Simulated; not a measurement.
# Li2CuO2, PBE +U with spin-orbit coupling: a self-consistent calculation at fixed positions

Program: an electronic-structure code (development build), plane waves with its own PAW datasets. The cell is strained, with displaced atoms. It was generated, and needn't be a real material.

## Input

Lengths are in Å, energies in eV and positions fractional. Keys for the starting density, mixing and convergence are left out.

```yaml
crystal:
  lattice:
    - [0.020377, 2.838257, 0.047542]
    - [3.765907, 0.026062, -0.021699]
    - [1.920974, 1.354168, -4.771332]
  atoms:
    - { symbol: Li, position: [0.293277, 0.797771, 0.42434] }
    - { symbol: Li, position: [0.720168, 0.205047, 0.578327] }
    - { symbol: Cu, position: [0.013388, 0.501062, 0.002679], spin: 1, spin_axis: [0.36117, 0.2546, -0.89707] }
    - { symbol: O, position: [0.358457, 0.361274, 0.279085] }
    - { symbol: O, position: [0.644317, 0.652474, 0.709034] }
kpoints:
  mp_grid: { grid: [7, 5, 4], shift: [0.5, 0.0, 0.5] }
magnetization:
  noncollinear: true
  spin_orbit: true
scf:
  occupations: { method: fermi_dirac, width: 0.025 }
hamiltonian:
  pseudopotentials: { kind: paw_fr }
  xc: pbe
  hubbard:
    sites: [{ species: Cu, l: d, u_eff: 6.52 }]
    projectors: all-electron-ortho-atomic
basis:
  ecutwfc: 420
```

## Result

- Free energy: -8170.6262 eV per cell, -1634.1252 eV per atom (its zero depends on the PAW datasets)
- Energy extrapolated to zero smearing: -8170.6262 eV per cell
- Valence electrons: 37
- k-points at the start of the run: 140
- Spin: spinor wavefunctions
- Total spin moment of the cell: about (0.0, 0.3, -0.9) μB

Electrons near each atom are the smooth valence density's integral over a sphere (radii in Å: Li 1.40, Cu 1.40, O 0.95). The spheres may overlap, only waves up to 11 Å⁻¹ are summed, and the values aren't ionic charges. The spin moments are the program's own, under a smooth weight round each atom that overlaps its neighbours', so an atom can show some of a neighbour's spin and they needn't add up to the total.

| Atom | Electrons | Spin moment (x, y, z), μB |
|---|---|---|
| Li 1 | 3.68 | 0.00, 0.01, -0.04 |
| Li 2 | 3.60 | 0.00, 0.01, -0.04 |
| Cu 3 | 19.02 | 0.00, 0.19, -0.60 |
| O 4 | 5.70 | 0.00, 0.07, -0.23 |
| O 5 | 5.69 | 0.00, 0.07, -0.21 |

Eigenvalues of the Hubbard occupation matrices (spin and orbital together):

- Cu 3 3d: 0.43 0.98 0.98 0.99 1.00 1.00 1.00 1.00 1.00 1.00

Long-wave Fourier components of the smooth valence density, as its integral over the cell times exp(-iG·r), in electrons:

| h k l | d, Å | Re | Im |
|---|---|---|---|
| 0 0 1 | 4.782 | 10.2 | -0.33 |
| 0 1 1 | 3.518 | -21.0 | 0.38 |
| 0 1 0 | 3.490 | -20.2 | 0.36 |
| 1 0 0 | 2.745 | 7.67 | -1.09 |
| 1 0 1 | 2.696 | 7.51 | -1.49 |
| 0 1 2 | 2.447 | -8.25 | 0.80 |
| 0 1 -1 | 2.419 | -8.38 | -0.69 |
| 0 0 2 | 2.391 | 8.04 | -0.98 |
| 1 1 1 | 2.282 | -8.56 | 1.43 |
| 1 -1 0 | 2.250 | -8.59 | 1.31 |
| 1 0 -1 | 2.155 | 20.1 | -1.16 |
| 1 0 2 | 2.085 | 19.5 | -1.12 |
| 1 1 0 | 2.075 | -10.5 | 1.00 |
| 1 -1 -1 | 2.063 | -10.1 | 0.64 |

This state isn't known to be the ground state.
